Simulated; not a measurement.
# Au2Sb4S8Cl2, r2SCAN: a self-consistent calculation at fixed positions

Program: an electronic-structure code (development build), plane waves with its own PAW datasets. The cell is a known structure type with other elements put in, then strained and with its atoms displaced. It was generated, and needn't be a real material.

## Input

Lengths are in Å, energies in eV and positions fractional. Keys for the starting density, mixing and convergence are left out.

```yaml
crystal:
  lattice:
    - [5.5e-05, 3.961923, 0.036468]
    - [10.033395, -1.980817, -0.171824]
    - [-4.23332, 1.884845, -10.041946]
  atoms:
    - { symbol: Au, position: [0.39219, 0.116391, 0.430842] }
    - { symbol: Au, position: [0.690338, 0.901022, 0.578606] }
    - { symbol: Sb, position: [0.075057, 0.327112, 0.238425] }
    - { symbol: Sb, position: [0.970579, 0.719274, 0.794191] }
    - { symbol: Sb, position: [0.688974, 0.293265, 0.904061] }
    - { symbol: Sb, position: [0.234295, 0.664428, 0.079959] }
    - { symbol: S, position: [0.259723, 0.066448, 0.661403] }
    - { symbol: S, position: [0.783604, 0.910567, 0.330482] }
    - { symbol: S, position: [0.311092, 0.52588, 0.881888] }
    - { symbol: S, position: [0.652277, 0.470222, 0.116271] }
    - { symbol: S, position: [0.097771, 0.191762, 0.984] }
    - { symbol: S, position: [0.881642, 0.807783, 0.008716] }
    - { symbol: S, position: [0.475445, 0.145704, 0.207243] }
    - { symbol: S, position: [0.462987, 0.840852, 0.784689] }
    - { symbol: Cl, position: [0.859081, 0.30215, 0.514222] }
    - { symbol: Cl, position: [0.123437, 0.688482, 0.451659] }
kpoints:
  mp_grid: { grid: [5, 2, 2], shift: [0.0, 0.0, 0.5] }
magnetization:
  spin_polarized: false
scf:
  occupations: { method: fermi_dirac }
  lower_state_search: "off"
hamiltonian:
  pseudopotentials: { kind: paw }
  xc: r2scan
basis:
  ecutwfc: 500
```

## Result

- Free energy: -61735.5241 eV per cell, -3858.4703 eV per atom (its zero depends on the PAW datasets)
- Energy extrapolated to zero smearing: -61735.3316 eV per cell
- Valence electrons: 160
- k-points at the start of the run: 10
- Spin: not polarised

Electrons near each atom are the smooth valence density's integral over a sphere (radii in Å: Au 1.40, Sb 1.40, S 1.32, Cl 1.28). The spheres may overlap, only waves up to 11 Å⁻¹ are summed, and the values aren't ionic charges.

| Atom | Electrons |
|---|---|
| Au 1 | 17.66 |
| Au 2 | 17.66 |
| Sb 3 | 12.84 |
| Sb 4 | 13.50 |
| Sb 5 | 13.03 |
| Sb 6 | 13.21 |
| S 7 | 5.14 |
| S 8 | 4.99 |
| S 9 | 5.59 |
| S 10 | 5.40 |
| S 11 | 5.36 |
| S 12 | 5.54 |
| S 13 | 5.21 |
| S 14 | 5.62 |
| Cl 15 | 6.20 |
| Cl 16 | 6.11 |

Long-wave Fourier components of the smooth valence density, as its integral over the cell times exp(-iG·r), in electrons:

| h k l | d, Å | Re | Im |
|---|---|---|---|
| 0 0 1 | 10.123 | -0.07 | 0.52 |
| 0 1 0 | 9.307 | 12.4 | -0.79 |
| 0 1 -1 | 8.649 | -14.0 | -2.99 |
| 0 1 1 | 5.848 | -56.9 | 9.65 |
| 0 1 -2 | 5.367 | -8.12 | 0.02 |
| 0 0 2 | 5.061 | 15.1 | 6.52 |
| 0 2 -1 | 4.996 | -9.42 | 0.93 |
| 0 2 0 | 4.654 | -30.2 | 0.29 |
| 0 2 -2 | 4.324 | -9.04 | 3.53 |
| 0 1 2 | 3.879 | 22.7 | -2.62 |
| 1 0 0 | 3.869 | 2.62 | -0.54 |
| 1 -1 1 | 3.854 | 5.41 | -0.88 |
| 1 -1 0 | 3.770 | -17.3 | -3.27 |
| 1 0 1 | 3.735 | -6.70 | -5.81 |

This state isn't known to be the ground state.
